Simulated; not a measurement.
# LaO6N3, r2SCAN: a self-consistent calculation at fixed positions

Program: an electronic-structure code (development build), plane waves with its own PAW datasets. The cell is strained, with displaced atoms. It was generated, and needn't be a real material.

## Input

Lengths are in Å, energies in eV and positions fractional. Keys for the starting density, mixing and convergence are left out.

```yaml
crystal:
  lattice:
    - [5.291245, 2.975536, 1.307629]
    - [-5.31998, 2.98315, 1.402323]
    - [-0.007773, -5.942794, 1.319279]
  atoms:
    - { symbol: La, position: [0.27712, 0.278479, 0.282674] }
    - { symbol: O, position: [0.555863, 0.151059, 0.149208] }
    - { symbol: O, position: [0.14084, 0.549845, 0.143536] }
    - { symbol: O, position: [0.15332, 0.153932, 0.556859] }
    - { symbol: O, position: [0.603501, 0.858904, 0.861344] }
    - { symbol: O, position: [0.852436, 0.600206, 0.85979] }
    - { symbol: O, position: [0.862183, 0.860133, 0.606016] }
    - { symbol: "N", position: [0.418878, 0.881627, 0.877533] }
    - { symbol: "N", position: [0.885774, 0.431866, 0.891602] }
    - { symbol: "N", position: [0.877955, 0.88187, 0.41935] }
kpoints:
  mp_grid: { grid: [5, 5, 5], shift: [0.5, 0.0, 0.0] }
magnetization:
  spin_polarized: false
scf:
  occupations: { method: methfessel_paxton, width: 0.2662 }
  lower_state_search: "off"
hamiltonian:
  pseudopotentials: { kind: paw }
  xc: r2scan
basis:
  ecutwfc: 500
```

## Result

- Free energy: -10824.1186 eV per cell, -1082.4119 eV per atom (its zero depends on the PAW datasets)
- Energy extrapolated to zero smearing: -10824.1186 eV per cell
- Valence electrons: 62
- k-points at the start of the run: 63
- Spin: not polarised

Electrons near each atom are the smooth valence density's integral over a sphere (radii in Å: La 1.40, O 0.95, N 1.02). The spheres may overlap, only waves up to 11 Å⁻¹ are summed, and the values aren't ionic charges.

| Atom | Electrons |
|---|---|
| La 1 | 8.15 |
| O 2 | 6.03 |
| O 3 | 6.18 |
| O 4 | 6.05 |
| O 5 | 6.03 |
| O 6 | 6.08 |
| O 7 | 6.06 |
| N 8 | 6.07 |
| N 9 | 6.42 |
| N 10 | 6.12 |

Long-wave Fourier components of the smooth valence density, as its integral over the cell times exp(-iG·r), in electrons:

| h k l | d, Å | Re | Im |
|---|---|---|---|
| 1 -1 0 | 5.305 | 5.05 | -0.25 |
| 0 1 -1 | 5.191 | 4.82 | 0.29 |
| 1 0 -1 | 5.185 | 4.81 | 0.85 |
| 0 1 0 | 3.712 | 4.17 | 2.06 |
| 1 0 0 | 3.669 | 4.59 | 2.40 |
| 0 0 1 | 3.661 | 4.75 | 2.36 |
| 1 -2 1 | 3.042 | -9.45 | 2.60 |
| 2 -1 -1 | 3.038 | -9.47 | -3.21 |
| 1 -1 -1 | 3.035 | -19.8 | -0.29 |
| 1 1 -1 | 3.002 | -19.4 | -0.42 |
| 1 -1 1 | 2.991 | -19.4 | 0.00 |
| 1 1 -2 | 2.974 | -10.3 | 3.00 |
| 1 -2 0 | 2.655 | 11.9 | 4.09 |
| 2 -2 0 | 2.652 | 14.1 | 0.33 |

This state isn't known to be the ground state.
